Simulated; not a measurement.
# Ag4Se4Li2AuTl, a composed functional: a self-consistent calculation at fixed positions

Program: an electronic-structure code (development build), plane waves with its own PAW datasets. The cell is a stack of two films. It was generated, and needn't be a real material.

## Input

Lengths are in Å, energies in eV and positions fractional. Keys for the starting density, mixing and convergence are left out.

```yaml
crystal:
  lattice:
    - [4.330784, 0.074818, 0.006942]
    - [2.230186, 3.871202, 0.018293]
    - [0.025753, 0.0635, 16.217888]
  atoms:
    - { symbol: Ag, position: [0.173467, 0.389572, 0.068243] }
    - { symbol: Ag, position: [0.490019, 0.746688, 0.238682] }
    - { symbol: Ag, position: [0.818903, 0.071066, 0.415891] }
    - { symbol: Ag, position: [0.165338, 0.393159, 0.582938] }
    - { symbol: Se, position: [0.491452, 0.727937, 0.110234] }
    - { symbol: Se, position: [0.818762, 0.076793, 0.284904] }
    - { symbol: Se, position: [0.168407, 0.409073, 0.457759] }
    - { symbol: Se, position: [0.477611, 0.724842, 0.635519] }
    - { symbol: Li, position: [0.659101, 0.543396, 0.869959] }
    - { symbol: Au, position: [0.981337, 0.900319, 0.737329] }
    - { symbol: Li, position: [0.979023, 0.876183, 0.934922] }
    - { symbol: Tl, position: [0.292536, 0.248414, 0.808579] }
kpoints:
  mp_grid: { grid: [5, 5, 2], shift: [0.5, 0.0, 0.5] }
magnetization:
  spin_polarized: false
scf:
  occupations: { method: cold, width: 0.0361 }
  lower_state_search: "off"
hamiltonian:
  pseudopotentials: { kind: paw }
  xc: { exchange: rpbe, correlation: vwn5 }
basis:
  ecutwfc: 420
```

## Result

- Free energy: -77888.9398 eV per cell, -6490.7450 eV per atom (its zero depends on the PAW datasets)
- Energy extrapolated to zero smearing: -77888.9396 eV per cell
- Valence electrons: 178
- k-points at the start of the run: 25
- Spin: not polarised

Electrons near each atom are the smooth valence density's integral over a sphere (radii in Å: Ag 1.40, Se 1.40, Li 1.40, Au 1.40, Tl 1.40). The spheres may overlap, only waves up to 11 Å⁻¹ are summed, and the values aren't ionic charges.

| Atom | Electrons |
|---|---|
| Ag 1 | 18.06 |
| Ag 2 | 18.47 |
| Ag 3 | 18.43 |
| Ag 4 | 18.56 |
| Se 5 | 15.51 |
| Se 6 | 15.43 |
| Se 7 | 15.67 |
| Se 8 | 15.09 |
| Li 9 | 2.66 |
| Au 10 | 17.93 |
| Li 11 | 2.42 |
| Tl 12 | 11.45 |

Long-wave Fourier components of the smooth valence density, as its integral over the cell times exp(-iG·r), in electrons:

| h k l | d, Å | Re | Im |
|---|---|---|---|
| 0 0 1 | 16.218 | -23.2 | -10.6 |
| 0 0 2 | 8.109 | -12.6 | -21.9 |
| 0 0 3 | 5.406 | -1.70 | -19.9 |
| 0 0 4 | 4.054 | -0.33 | -13.6 |
| 0 1 0 | 3.832 | -2.08 | 3.53 |
| 1 1 0 | 3.825 | -5.96 | 6.25 |
| 0 1 1 | 3.736 | -2.84 | 7.58 |
| 1 1 1 | 3.729 | -14.9 | -26.9 |
| 0 1 -1 | 3.723 | -6.87 | 17.9 |
| 1 1 -1 | 3.718 | 6.04 | -6.92 |
| 1 0 0 | 3.715 | 4.75 | -19.5 |
| 1 0 -1 | 3.622 | -35.2 | -20.8 |
| 1 0 1 | 3.620 | 4.39 | 10.3 |
| 0 1 2 | 3.475 | -6.92 | 1.19 |

This state isn't known to be the ground state.
